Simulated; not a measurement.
# Rb2F7Cr, PBE: a self-consistent calculation at fixed positions

Program: an electronic-structure code (development build), plane waves with its own PAW datasets. The cell is a known structure type with other elements put in, then strained and with its atoms displaced. It was generated, and needn't be a real material.

## Input

Lengths are in Å, energies in eV and positions fractional. Keys for the starting density, mixing and convergence are left out.

```yaml
crystal:
  lattice:
    - [-0.01789, 4.030535, 4.022648]
    - [4.062907, -0.037783, 4.042542]
    - [4.043973, 4.031495, -0.01885]
  atoms:
    - { symbol: Rb, position: [0.230253, 0.244907, 0.26414] }
    - { symbol: Rb, position: [0.721385, 0.766619, 0.735762] }
    - { symbol: F, position: [0.499567, 0.508769, 0.504035] }
    - { symbol: Cr, position: [0.020081, 0.958287, 0.009371] }
    - { symbol: F, position: [0.767995, 0.214068, 0.251668] }
    - { symbol: F, position: [0.219883, 0.794619, 0.226542] }
    - { symbol: F, position: [0.184535, 0.811299, 0.766623] }
    - { symbol: F, position: [0.797113, 0.215469, 0.773354] }
    - { symbol: F, position: [0.269298, 0.282329, 0.719671] }
    - { symbol: F, position: [0.75855, 0.78362, 0.24498] }
kpoints:
  mp_grid: { grid: [4, 4, 4], shift: [0.5, 0.5, 0.5] }
magnetization:
  spin_polarized: false
scf:
  occupations: { method: fermi_dirac, width: 0.0168 }
  lower_state_search: "off"
hamiltonian:
  pseudopotentials: { kind: paw }
  xc: pbe
basis:
  ecutwfc: 420
```

## Result

- Free energy: -15571.1274 eV per cell, -1557.1127 eV per atom (its zero depends on the PAW datasets)
- Energy extrapolated to zero smearing: -15571.1156 eV per cell
- Valence electrons: 81
- k-points at the start of the run: 32
- Spin: not polarised

Electrons near each atom are the smooth valence density's integral over a sphere (radii in Å: Rb 1.40, F 0.96, Cr 1.40). The spheres may overlap, only waves up to 11 Å⁻¹ are summed, and the values aren't ionic charges.

| Atom | Electrons |
|---|---|
| Rb 1 | 7.51 |
| Rb 2 | 7.51 |
| F 3 | 6.53 |
| Cr 4 | 15.84 |
| F 5 | 6.67 |
| F 6 | 6.74 |
| F 7 | 6.81 |
| F 8 | 6.70 |
| F 9 | 6.60 |
| F 10 | 6.71 |

Long-wave Fourier components of the smooth valence density, as its integral over the cell times exp(-iG·r), in electrons:

| h k l | d, Å | Re | Im |
|---|---|---|---|
| 0 1 0 | 4.708 | 12.4 | 2.54 |
| 0 0 1 | 4.678 | 5.21 | -0.66 |
| 1 0 0 | 4.677 | 10.3 | -0.94 |
| 1 1 1 | 4.649 | 9.02 | 1.06 |
| 0 1 1 | 4.062 | 18.3 | 2.02 |
| 1 0 1 | 4.050 | 18.4 | -1.80 |
| 1 1 0 | 4.042 | 18.2 | 3.16 |
| 1 -1 0 | 2.881 | 13.7 | -2.09 |
| 0 1 -1 | 2.875 | 11.9 | 5.77 |
| 1 2 1 | 2.865 | 12.4 | 6.31 |
| 1 0 -1 | 2.865 | 12.2 | 0.18 |
| 1 1 2 | 2.855 | 11.6 | 1.08 |
| 2 1 1 | 2.847 | 12.0 | 7.08 |
| 0 2 1 | 2.456 | 0.47 | 5.14 |

This state isn't known to be the ground state.
